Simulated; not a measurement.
# Tb4Ge4, PBE: a self-consistent calculation at fixed positions

Program: an electronic-structure code (development build), plane waves with its own PAW datasets. The cell is strained, with displaced atoms. It was generated, and needn't be a real material.

## Input

Lengths are in Å, energies in eV and positions fractional. Keys for the starting density, mixing and convergence are left out.

```yaml
crystal:
  lattice:
    - [4.457269, 0.011884, -0.034771]
    - [2.245659, -5.459818, -4.011926]
    - [-2.181979, 5.504893, -4.038518]
  atoms:
    - { symbol: Tb, position: [0.131601, 0.735964, 0.009117] }
    - { symbol: Tb, position: [0.144975, 0.248745, 0.52609] }
    - { symbol: Tb, position: [0.877081, 0.773967, 0.475019] }
    - { symbol: Tb, position: [0.844462, 0.272546, 0.001234] }
    - { symbol: Ge, position: [0.470224, 0.446581, 0.318428] }
    - { symbol: Ge, position: [0.428285, 0.939816, 0.796659] }
    - { symbol: Ge, position: [0.580878, 0.052349, 0.207398] }
    - { symbol: Ge, position: [0.603599, 0.543318, 0.714492] }
kpoints:
  mp_grid: { grid: [4, 3, 3], shift: [0.0, 0.5, 0.5] }
magnetization:
  spin_polarized: false
scf:
  occupations: { method: fermi_dirac }
  lower_state_search: "off"
hamiltonian:
  pseudopotentials: { kind: paw }
  xc: pbe
basis:
  ecutwfc: 420
```

## Result

- Free energy: -56940.9548 eV per cell, -7117.6193 eV per atom (its zero depends on the PAW datasets)
- Energy extrapolated to zero smearing: -56939.2768 eV per cell
- Valence electrons: 132
- k-points at the start of the run: 19
- Spin: not polarised

Electrons near each atom are the smooth valence density's integral over a sphere (radii in Å: Tb 1.40, Ge 1.40). The spheres may overlap, only waves up to 11 Å⁻¹ are summed, and the values aren't ionic charges.

| Atom | Electrons |
|---|---|
| Tb 1 | 16.86 |
| Tb 2 | 16.87 |
| Tb 3 | 16.85 |
| Tb 4 | 16.85 |
| Ge 5 | 13.07 |
| Ge 6 | 13.01 |
| Ge 7 | 13.03 |
| Ge 8 | 13.07 |

Long-wave Fourier components of the smooth valence density, as its integral over the cell times exp(-iG·r), in electrons:

| h k l | d, Å | Re | Im |
|---|---|---|---|
| 0 0 1 | 6.526 | -0.68 | -0.21 |
| 0 1 0 | 6.457 | -1.60 | -0.27 |
| 0 1 -1 | 5.488 | 17.1 | 3.02 |
| 1 0 0 | 4.137 | -3.61 | 5.37 |
| 1 1 -1 | 4.122 | -4.20 | 1.12 |
| 0 1 1 | 4.025 | -1.39 | -0.07 |
| 1 1 0 | 3.925 | 2.04 | 0.38 |
| 1 0 -1 | 3.873 | -4.22 | 1.62 |
| 0 1 -2 | 3.345 | 4.66 | 1.41 |
| 0 2 -1 | 3.317 | 0.12 | -4.49 |
| 0 0 2 | 3.263 | 14.9 | 2.03 |
| 0 2 0 | 3.228 | -15.7 | 6.59 |
| 1 0 1 | 3.208 | 3.76 | 2.09 |
| 1 2 -1 | 3.178 | 0.87 | -7.36 |

This state isn't known to be the ground state.
